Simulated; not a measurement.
# Se8Mo2Pd6, PBE: a self-consistent calculation at fixed positions

Program: an electronic-structure code (development build), plane waves with its own PAW datasets. The cell is a known structure type with other elements put in, at an estimated volume. It was generated, and needn't be a real material.

## Input

Lengths are in Å, energies in eV and positions fractional. Keys for the starting density, mixing and convergence are left out.

```yaml
crystal:
  lattice:
    - [7.633159, 0.0, 0.0]
    - [0.0, 6.6111, 0.0]
    - [0.0, 0.0, 6.333982]
  atoms:
    - { symbol: Se, position: [0.5, 0.68351, 0.64934] }
    - { symbol: Se, position: [0.0, 0.31649, 0.14934] }
    - { symbol: Mo, position: [0.5, 0.67577, 0.00079] }
    - { symbol: Mo, position: [0.0, 0.32423, 0.50079] }
    - { symbol: Se, position: [0.5, 0.36266, 0.12443] }
    - { symbol: Se, position: [0.0, 0.63734, 0.62443] }
    - { symbol: Pd, position: [0.25567, 0.18008, 0.98917] }
    - { symbol: Pd, position: [0.24433, 0.81992, 0.48917] }
    - { symbol: Pd, position: [0.74433, 0.18008, 0.98917] }
    - { symbol: Pd, position: [0.75567, 0.81992, 0.48917] }
    - { symbol: Se, position: [0.23839, 0.16421, 0.61509] }
    - { symbol: Se, position: [0.26161, 0.83579, 0.11509] }
    - { symbol: Se, position: [0.76161, 0.16421, 0.61509] }
    - { symbol: Se, position: [0.73839, 0.83579, 0.11509] }
    - { symbol: Pd, position: [0.5, 0.35175, 0.50364] }
    - { symbol: Pd, position: [0.0, 0.64825, 0.00364] }
kpoints:
  mp_grid: { grid: [3, 3, 3], shift: [0.0, 0.5, 0.0] }
magnetization:
  spin_polarized: false
scf:
  occupations: { method: fermi_dirac }
  lower_state_search: "off"
hamiltonian:
  pseudopotentials: { kind: paw }
  xc: pbe
basis:
  ecutwfc: 420
```

## Result

- Free energy: -95500.7100 eV per cell, -5968.7944 eV per atom (its zero depends on the PAW datasets)
- Energy extrapolated to zero smearing: -95500.5471 eV per cell
- Valence electrons: 264
- k-points at the start of the run: 8
- Spin: not polarised

Electrons near each atom are the smooth valence density's integral over a sphere (radii in Å: Se 1.40, Mo 1.40, Pd 1.40). The spheres may overlap, only waves up to 11 Å⁻¹ are summed, and the values aren't ionic charges.

| Atom | Electrons |
|---|---|
| Se 1 | 15.63 |
| Se 2 | 15.63 |
| Mo 3 | 13.46 |
| Mo 4 | 13.46 |
| Se 5 | 15.60 |
| Se 6 | 15.60 |
| Pd 7 | 17.56 |
| Pd 8 | 17.56 |
| Pd 9 | 17.56 |
| Pd 10 | 17.56 |
| Se 11 | 15.56 |
| Se 12 | 15.56 |
| Se 13 | 15.56 |
| Se 14 | 15.56 |
| Pd 15 | 17.48 |
| Pd 16 | 17.48 |

Long-wave Fourier components of the smooth valence density, as its integral over the cell times exp(-iG·r), in electrons:

| h k l | d, Å | Re | Im |
|---|---|---|---|
| 0 1 0 | 6.611 | -3.54 | 0.00 |
| 1 1 0 | 4.997 | 0.00 | -1.06 |
| 1 -1 0 | 4.997 | 0.00 | 1.06 |
| 1 0 1 | 4.874 | -0.07 | -0.88 |
| 1 0 -1 | 4.874 | -0.07 | 0.88 |
| 0 1 1 | 4.574 | 0.61 | -5.08 |
| 0 1 -1 | 4.574 | -0.61 | -5.08 |
| 1 1 1 | 3.923 | -4.41 | -1.75 |
| 1 1 -1 | 3.923 | -4.41 | 1.75 |
| 1 -1 1 | 3.923 | -4.41 | -1.75 |
| 1 -1 -1 | 3.923 | -4.41 | 1.75 |
| 2 0 0 | 3.817 | -7.47 | 0.00 |
| 0 2 0 | 3.306 | -89.9 | 0.00 |
| 2 1 0 | 3.305 | -91.3 | 0.00 |

This state isn't known to be the ground state.
